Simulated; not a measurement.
# F12Cs4Cu2, PBE: a self-consistent calculation at fixed positions

Program: an electronic-structure code (development build), plane waves with its own PAW datasets. The cell is a slab in vacuum. It was generated, and needn't be a real material.

## Input

Lengths are in Å, energies in eV and positions fractional. Keys for the starting density, mixing and convergence are left out.

```yaml
crystal:
  lattice:
    - [6.555394, 0.0, 0.0]
    - [-3.428655, -5.631292, 0.0]
    - [0.0, 0.0, 24.14775408]
  atoms:
    - { symbol: F, position: [0.024091, 0.967441, 0.43476132] }
    - { symbol: F, position: [0.344029, 0.645743, 0.64804619] }
    - { symbol: F, position: [0.295315, 0.699331, 0.35095882] }
    - { symbol: F, position: [0.6195, 0.384191, 0.56222058] }
    - { symbol: F, position: [0.420062, 0.96798, 0.4350082] }
    - { symbol: F, position: [0.740365, 0.646166, 0.64628239] }
    - { symbol: F, position: [0.03312, 0.58035, 0.43470996] }
    - { symbol: F, position: [0.35434, 0.255326, 0.64529072] }
    - { symbol: F, position: [0.898648, 0.702758, 0.35043192] }
    - { symbol: F, position: [0.225168, 0.377011, 0.56421221] }
    - { symbol: F, position: [0.296145, 0.099082, 0.35027037] }
    - { symbol: F, position: [0.625735, 0.779771, 0.56072603] }
    - { symbol: Cs, position: [0.835475, 0.173034, 0.34133704] }
    - { symbol: Cs, position: [0.153653, 0.844718, 0.55082837] }
    - { symbol: Cs, position: [0.490363, 0.506514, 0.44501771] }
    - { symbol: Cs, position: [0.82526, 0.191755, 0.65866297] }
    - { symbol: Cu, position: [0.162415, 0.838728, 0.39279794] }
    - { symbol: Cu, position: [0.489582, 0.51692, 0.60326603] }
kpoints:
  mp_grid: { grid: [3, 3, 1], shift: [0.0, 0.5, 0.0] }
magnetization:
  spin_polarized: false
scf:
  occupations: { method: fermi_dirac }
hamiltonian:
  pseudopotentials: { kind: paw }
  xc: pbe
basis:
  ecutwfc: 420
```

## Result

- Free energy: -45635.4450 eV per cell, -2535.3025 eV per atom (its zero depends on the PAW datasets)
- Energy extrapolated to zero smearing: -45635.2343 eV per cell
- Valence electrons: 158
- k-points at the start of the run: 5
- Spin: not polarised

Electrons near each atom are the smooth valence density's integral over a sphere (radii in Å: F 0.96, Cs 1.40, Cu 1.40). The spheres may overlap, only waves up to 11 Å⁻¹ are summed, and the values aren't ionic charges.

| Atom | Electrons |
|---|---|
| F 1 | 6.66 |
| F 2 | 6.63 |
| F 3 | 6.64 |
| F 4 | 6.67 |
| F 5 | 6.68 |
| F 6 | 6.68 |
| F 7 | 6.68 |
| F 8 | 6.66 |
| F 9 | 6.65 |
| F 10 | 6.68 |
| F 11 | 6.66 |
| F 12 | 6.66 |
| Cs 13 | 6.67 |
| Cs 14 | 6.68 |
| Cs 15 | 6.68 |
| Cs 16 | 6.67 |
| Cu 17 | 20.76 |
| Cu 18 | 20.86 |

Long-wave Fourier components of the smooth valence density, as its integral over the cell times exp(-iG·r), in electrons:

| h k l | d, Å | Re | Im |
|---|---|---|---|
| 0 0 1 | 24.148 | -120 | -1.16 |
| 0 0 2 | 12.074 | 32.5 | 0.85 |
| 0 0 3 | 8.049 | 44.9 | 0.89 |
| 0 0 4 | 6.037 | -70.8 | -2.60 |
| 1 -1 0 | 5.731 | 15.2 | -19.6 |
| 0 1 0 | 5.631 | -13.8 | 26.5 |
| 1 0 0 | 5.599 | -12.6 | -26.1 |
| 1 -1 1 | 5.576 | -32.3 | 41.7 |
| 1 -1 -1 | 5.576 | 5.45 | -7.92 |
| 0 1 1 | 5.484 | 25.5 | -49.3 |
| 0 1 -1 | 5.484 | -2.35 | 4.74 |
| 1 0 1 | 5.455 | -2.87 | -4.93 |
| 1 0 -1 | 5.455 | 24.9 | 48.4 |
| 1 -1 2 | 5.178 | 35.5 | -45.9 |

This state isn't known to be the ground state.
